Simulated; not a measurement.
# Al2W2O8, r2SCAN: a self-consistent calculation at fixed positions

Program: an electronic-structure code (development build), plane waves with its own PAW datasets. The cell is strained, with displaced atoms. It was generated, and needn't be a real material.

## Input

Lengths are in Å, energies in eV and positions fractional. Keys for the starting density, mixing and convergence are left out.

```yaml
crystal:
  lattice:
    - [4.555247, 2.906017, 0.029312]
    - [4.565128, -2.921725, -0.011481]
    - [0.173557, -0.032758, -4.533714]
  atoms:
    - { symbol: Al, position: [0.232691, 0.257975, 0.496022] }
    - { symbol: Al, position: [0.707696, 0.757145, 0.471845] }
    - { symbol: W, position: [0.767227, 0.216269, 0.009223] }
    - { symbol: W, position: [0.213915, 0.754221, 0.005417] }
    - { symbol: O, position: [0.412593, 0.956224, 0.660749] }
    - { symbol: O, position: [0.128284, 0.615912, 0.322534] }
    - { symbol: O, position: [0.635132, 0.092854, 0.335222] }
    - { symbol: O, position: [0.883111, 0.400451, 0.6759] }
    - { symbol: O, position: [0.128537, 0.139779, 0.217734] }
    - { symbol: O, position: [0.927534, 0.852248, 0.736573] }
    - { symbol: O, position: [0.43549, 0.376921, 0.796516] }
    - { symbol: O, position: [0.599309, 0.645468, 0.170811] }
kpoints:
  mp_grid: { grid: [4, 4, 4], shift: [0.5, 0.0, 0.0] }
magnetization:
  spin_polarized: false
scf:
  occupations: { method: methfessel_paxton, width: 0.02 }
  lower_state_search: "off"
hamiltonian:
  pseudopotentials: { kind: paw }
  xc: r2scan
basis:
  ecutwfc: 500
```

## Result

- Free energy: -26431.3167 eV per cell, -2202.6097 eV per atom (its zero depends on the PAW datasets)
- Energy extrapolated to zero smearing: -26431.3167 eV per cell
- Valence electrons: 82
- k-points at the start of the run: 32
- Spin: not polarised

Electrons near each atom are the smooth valence density's integral over a sphere (radii in Å: Al 1.40, W 1.40, O 0.95). The spheres may overlap, only waves up to 11 Å⁻¹ are summed, and the values aren't ionic charges.

| Atom | Electrons |
|---|---|
| Al 1 | 4.74 |
| Al 2 | 4.49 |
| W 3 | 12.98 |
| W 4 | 13.20 |
| O 5 | 5.96 |
| O 6 | 5.93 |
| O 7 | 5.91 |
| O 8 | 5.84 |
| O 9 | 5.86 |
| O 10 | 5.82 |
| O 11 | 5.82 |
| O 12 | 5.84 |

Long-wave Fourier components of the smooth valence density, as the integral over the cell of the density times exp(-iG·r), in electrons:

| h k l | d, Å | Re | Im |
|---|---|---|---|
| 0 1 0 | 4.916 | 3.49 | -0.22 |
| 1 0 0 | 4.903 | 1.95 | 0.66 |
| 1 1 0 | 4.557 | 14.0 | 3.38 |
| 0 0 1 | 4.534 | 11.7 | -0.66 |
| 0 1 1 | 3.386 | -0.28 | -0.22 |
| 1 0 1 | 3.341 | -0.87 | -0.73 |
| 1 0 -1 | 3.316 | 2.46 | 0.13 |
| 0 1 -1 | 3.282 | -2.37 | 1.28 |
| 1 1 1 | 3.274 | 17.4 | -0.81 |
| 1 1 -1 | 3.157 | 20.9 | 0.43 |
| 1 -1 0 | 2.914 | -13.1 | -1.56 |
| 1 2 0 | 2.697 | -5.12 | 0.49 |
| 2 1 0 | 2.691 | 3.89 | 1.81 |
| 1 -1 -1 | 2.467 | -7.07 | 0.42 |

This state isn't known to be the ground state.
